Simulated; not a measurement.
# Au7In2Rb4, a composed functional: a self-consistent calculation at fixed positions

Program: an electronic-structure code (development build), plane waves with its own PAW datasets. The cell is a known structure type with other elements put in, then strained and with its atoms displaced. It was generated, and needn't be a real material.

## Input

Lengths are in Å, energies in eV and positions fractional. Keys for the starting density, mixing and convergence are left out.

```yaml
crystal:
  lattice:
    - [6.598051, 4.9e-05, 0.000701]
    - [-3.298983, 5.717589, -0.003345]
    - [-3.298013, 1.900921, 9.404039]
  atoms:
    - { symbol: Au, position: [0.798976, 0.205813, 0.775182] }
    - { symbol: Au, position: [0.794443, 0.830679, 0.763244] }
    - { symbol: Au, position: [0.186019, 0.205223, 0.768662] }
    - { symbol: Au, position: [0.199773, 0.797319, 0.21953] }
    - { symbol: Au, position: [0.810355, 0.785472, 0.233527] }
    - { symbol: Au, position: [0.22132, 0.223461, 0.230727] }
    - { symbol: Au, position: [0.002525, 0.992513, 0.988718] }
    - { symbol: In, position: [0.460374, 0.563341, 0.352184] }
    - { symbol: In, position: [0.545852, 0.448118, 0.642457] }
    - { symbol: Rb, position: [0.174213, 0.788304, 0.546885] }
    - { symbol: Rb, position: [0.798854, 0.198933, 0.424887] }
    - { symbol: Rb, position: [0.316087, 0.692156, 0.948003] }
    - { symbol: Rb, position: [0.669271, 0.301567, 0.053182] }
kpoints:
  mp_grid: { grid: [3, 3, 2], shift: [0.5, 0.5, 0.5] }
magnetization:
  spin_polarized: false
scf:
  occupations: { method: fermi_dirac, width: 0.0132 }
  lower_state_search: "off"
hamiltonian:
  pseudopotentials: { kind: paw }
  xc: { exchange: r2scan, correlation: pbe }
basis:
  ecutwfc: 500
```

## Result

- Free energy: -116467.4075 eV per cell, -8959.0313 eV per atom (its zero depends on the PAW datasets)
- Energy extrapolated to zero smearing: -116467.4064 eV per cell
- Valence electrons: 195
- k-points at the start of the run: 9
- Spin: not polarised

Electrons near each atom are the smooth valence density's integral over a sphere (radii in Å: Au 1.40, In 1.40, Rb 1.40). The spheres may overlap, only waves up to 11 Å⁻¹ are summed, and the values aren't ionic charges.

| Atom | Electrons |
|---|---|
| Au 1 | 18.12 |
| Au 2 | 18.14 |
| Au 3 | 18.13 |
| Au 4 | 18.04 |
| Au 5 | 18.03 |
| Au 6 | 17.97 |
| Au 7 | 18.18 |
| In 8 | 11.80 |
| In 9 | 11.64 |
| Rb 10 | 7.48 |
| Rb 11 | 7.48 |
| Rb 12 | 7.48 |
| Rb 13 | 7.48 |

Long-wave Fourier components of the smooth valence density, as its integral over the cell times exp(-iG·r), in electrons:

| h k l | d, Å | Re | Im |
|---|---|---|---|
| 0 0 1 | 9.405 | 17.3 | -0.21 |
| 0 1 0 | 5.605 | 23.3 | -0.10 |
| 1 0 0 | 5.601 | 24.4 | 0.10 |
| 1 -1 -1 | 5.600 | 24.6 | -2.08 |
| 1 -1 0 | 5.298 | 51.0 | 1.48 |
| 1 0 -1 | 5.298 | 50.0 | -5.57 |
| 0 1 1 | 5.297 | 52.9 | 5.67 |
| 0 0 2 | 4.703 | -60.9 | 1.83 |
| 0 1 -1 | 4.444 | -4.54 | -6.56 |
| 1 0 1 | 4.440 | -5.37 | 1.16 |
| 1 -1 -2 | 4.439 | -8.52 | -5.84 |
| 1 -1 1 | 4.017 | -6.50 | 0.65 |
| 1 0 -2 | 4.016 | -2.02 | -4.10 |
| 0 1 2 | 4.014 | -1.63 | 6.65 |

This state isn't known to be the ground state.
